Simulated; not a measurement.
# Cl6Ti2, r2SCAN with spin-orbit coupling: a self-consistent calculation at fixed positions

Program: an electronic-structure code (development build), plane waves with its own PAW datasets. The cell matches entry 1538355 of the Crystallography Open Database, at 0.994 times its volume per atom.

## Input

Lengths are in Å, energies in eV and positions fractional. Keys for the starting density, mixing and convergence are left out.

```yaml
crystal:
  lattice:
    - [6.258072, 0.0, 0.0]
    - [-3.129036, 5.41965, 0.0]
    - [0.0, 0.0, 5.808928]
  atoms:
    - { symbol: Cl, position: [0.315, 0.0, 0.25] }
    - { symbol: Cl, position: [0.315, 0.315, 0.75] }
    - { symbol: Cl, position: [0.0, 0.315, 0.25] }
    - { symbol: Cl, position: [0.685, 0.0, 0.75] }
    - { symbol: Cl, position: [0.685, 0.685, 0.25] }
    - { symbol: Cl, position: [0.0, 0.685, 0.75] }
    - { symbol: Ti, position: [0.0, 0.0, 0.0], spin: 1, spin_axis: [0.0, 0.0, 1.0] }
    - { symbol: Ti, position: [0.0, 0.0, 0.5], spin: -1, spin_axis: [0.0, 0.0, 1.0] }
kpoints:
  mp_grid: { grid: [4, 4, 3], shift: [0.0, 0.0, 0.5] }
magnetization:
  noncollinear: true
  spin_orbit: true
scf:
  occupations: { method: fermi_dirac }
hamiltonian:
  pseudopotentials: { kind: paw_fr }
  xc: r2scan
basis:
  ecutwfc: 500
```

## Result

- Free energy: -11521.4411 eV per cell, -1440.1801 eV per atom (its zero depends on the PAW datasets)
- Energy extrapolated to zero smearing: -11521.4232 eV per cell
- Valence electrons: 66
- k-points at the start of the run: 8
- Spin: spinor wavefunctions
- Total spin moment of the cell: about (0.0, 0.0, 0.0) μB

Electrons near each atom are the smooth valence density's integral over a sphere (radii in Å: Cl 1.28, Ti 1.40). The spheres may overlap, only waves up to 11 Å⁻¹ are summed, and the values aren't ionic charges. The spin moments are the program's own, under a smooth weight round each atom that overlaps its neighbours', so an atom can show some of a neighbour's spin and they needn't add up to the total.

| Atom | Electrons | Spin moment (x, y, z), μB |
|---|---|---|
| Cl 1 | 6.24 | 0.00, 0.00, 0.00 |
| Cl 2 | 6.24 | 0.00, 0.00, 0.00 |
| Cl 3 | 6.24 | 0.00, 0.00, 0.00 |
| Cl 4 | 6.24 | 0.00, 0.00, 0.00 |
| Cl 5 | 6.24 | 0.00, 0.00, 0.00 |
| Cl 6 | 6.24 | 0.00, 0.00, 0.00 |
| Ti 7 | 10.85 | 0.00, 0.00, 0.58 |
| Ti 8 | 10.85 | 0.00, 0.00, -0.58 |

Long-wave Fourier components of the smooth valence density, as its integral over the cell times exp(-iG·r), in electrons:

| h k l | d, Å | Re | Im |
|---|---|---|---|
| 0 1 0 | 5.420 | 22.0 | 0.00 |
| 1 0 0 | 5.420 | 22.0 | 0.00 |
| 1 -1 0 | 5.420 | 22.0 | 0.00 |
| 1 1 0 | 3.129 | 4.09 | 0.00 |
| 1 -2 0 | 3.129 | 4.09 | 0.00 |
| 2 -1 0 | 3.129 | 4.09 | 0.00 |
| 0 0 2 | 2.905 | -6.32 | 0.00 |
| 1 1 1 | 2.755 | -15.7 | 0.00 |
| 1 1 -1 | 2.755 | 15.7 | 0.00 |
| 1 -2 1 | 2.755 | -15.7 | 0.00 |
| 1 -2 -1 | 2.755 | 15.7 | 0.00 |
| 2 -1 1 | 2.755 | 15.7 | 0.00 |
| 2 -1 -1 | 2.755 | -15.7 | 0.00 |
| 0 2 0 | 2.710 | 10.9 | 0.00 |

This state isn't known to be the ground state.
